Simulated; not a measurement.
# Be2K8As4, PBE: a self-consistent calculation at fixed positions

Program: an electronic-structure code (development build), plane waves with its own PAW datasets. The cell is a slab in vacuum. It was generated, and needn't be a real material.

## Input

Lengths are in Å, energies in eV and positions fractional. Keys for the starting density, mixing and convergence are left out.

```yaml
crystal:
  lattice:
    - [5.630587, 0.0, 0.0]
    - [-2.756213, -8.788784, 0.0]
    - [0.0, 0.0, 25.33109597]
  atoms:
    - { symbol: Be, position: [0.259095, 0.956516, 0.40436819] }
    - { symbol: Be, position: [0.697018, 0.843496, 0.59289852] }
    - { symbol: K, position: [0.778516, 0.040781, 0.48028463] }
    - { symbol: K, position: [0.250382, 0.930556, 0.66444405] }
    - { symbol: K, position: [0.683868, 0.870286, 0.33555595] }
    - { symbol: K, position: [0.130274, 0.759845, 0.5234761] }
    - { symbol: As, position: [0.350055, 0.184942, 0.41830993] }
    - { symbol: As, position: [0.791331, 0.086736, 0.61126529] }
    - { symbol: As, position: [0.124421, 0.710663, 0.39007822] }
    - { symbol: As, position: [0.551756, 0.614079, 0.58149086] }
    - { symbol: K, position: [0.523087, 0.542587, 0.45057765] }
    - { symbol: K, position: [0.985549, 0.462023, 0.63552373] }
    - { symbol: K, position: [0.919396, 0.340699, 0.36952169] }
    - { symbol: K, position: [0.379539, 0.225612, 0.56258293] }
kpoints:
  mp_grid: { grid: [4, 2, 1], shift: [0.5, 0.0, 0.0] }
magnetization:
  spin_polarized: false
scf:
  occupations: { method: gaussian, width: 0.1255 }
  lower_state_search: "off"
hamiltonian:
  pseudopotentials: { kind: paw }
  xc: pbe
efield:
  axis: 3
  dipole_correction: true
  amplitude: 0.188
basis:
  ecutwfc: 420
```

## Result

- Free energy: -31916.7629 eV per cell, -2279.7688 eV per atom (its zero depends on the PAW datasets)
- Energy extrapolated to zero smearing: -31916.7629 eV per cell
- Valence electrons: 136
- k-points at the start of the run: 4
- Spin: not polarised

Electrons near each atom are the smooth valence density's integral over a sphere (radii in Å: Be 1.31, K 1.40, As 1.40). The spheres may overlap, only waves up to 11 Å⁻¹ are summed, and the values aren't ionic charges.

| Atom | Electrons |
|---|---|
| Be 1 | 1.96 |
| Be 2 | 1.96 |
| K 3 | 7.84 |
| K 4 | 7.82 |
| K 5 | 7.81 |
| K 6 | 7.84 |
| As 7 | 14.09 |
| As 8 | 14.03 |
| As 9 | 14.00 |
| As 10 | 14.09 |
| K 11 | 7.84 |
| K 12 | 7.82 |
| K 13 | 7.83 |
| K 14 | 7.85 |

Long-wave Fourier components of the smooth valence density, as its integral over the cell times exp(-iG·r), in electrons:

| h k l | d, Å | Re | Im |
|---|---|---|---|
| 0 0 1 | 25.331 | -108 | 1.04 |
| 0 0 2 | 12.665 | 41.9 | -1.35 |
| 0 1 0 | 8.789 | 8.75 | 5.46 |
| 0 0 3 | 8.444 | 20.5 | 0.76 |
| 0 1 1 | 8.303 | -1.81 | -0.36 |
| 0 1 -1 | 8.303 | -7.85 | -5.35 |
| 0 1 2 | 7.221 | -4.54 | -4.21 |
| 0 1 -2 | 7.221 | -0.23 | 0.84 |
| 0 0 4 | 6.333 | -48.9 | 0.21 |
| 0 1 3 | 6.089 | 1.39 | 1.82 |
| 0 1 -3 | 6.089 | 7.46 | 2.50 |
| 1 0 0 | 5.373 | -3.88 | -1.68 |
| 1 -1 0 | 5.352 | -3.45 | 0.78 |
| 1 0 1 | 5.256 | 0.55 | -0.10 |

This state isn't known to be the ground state.
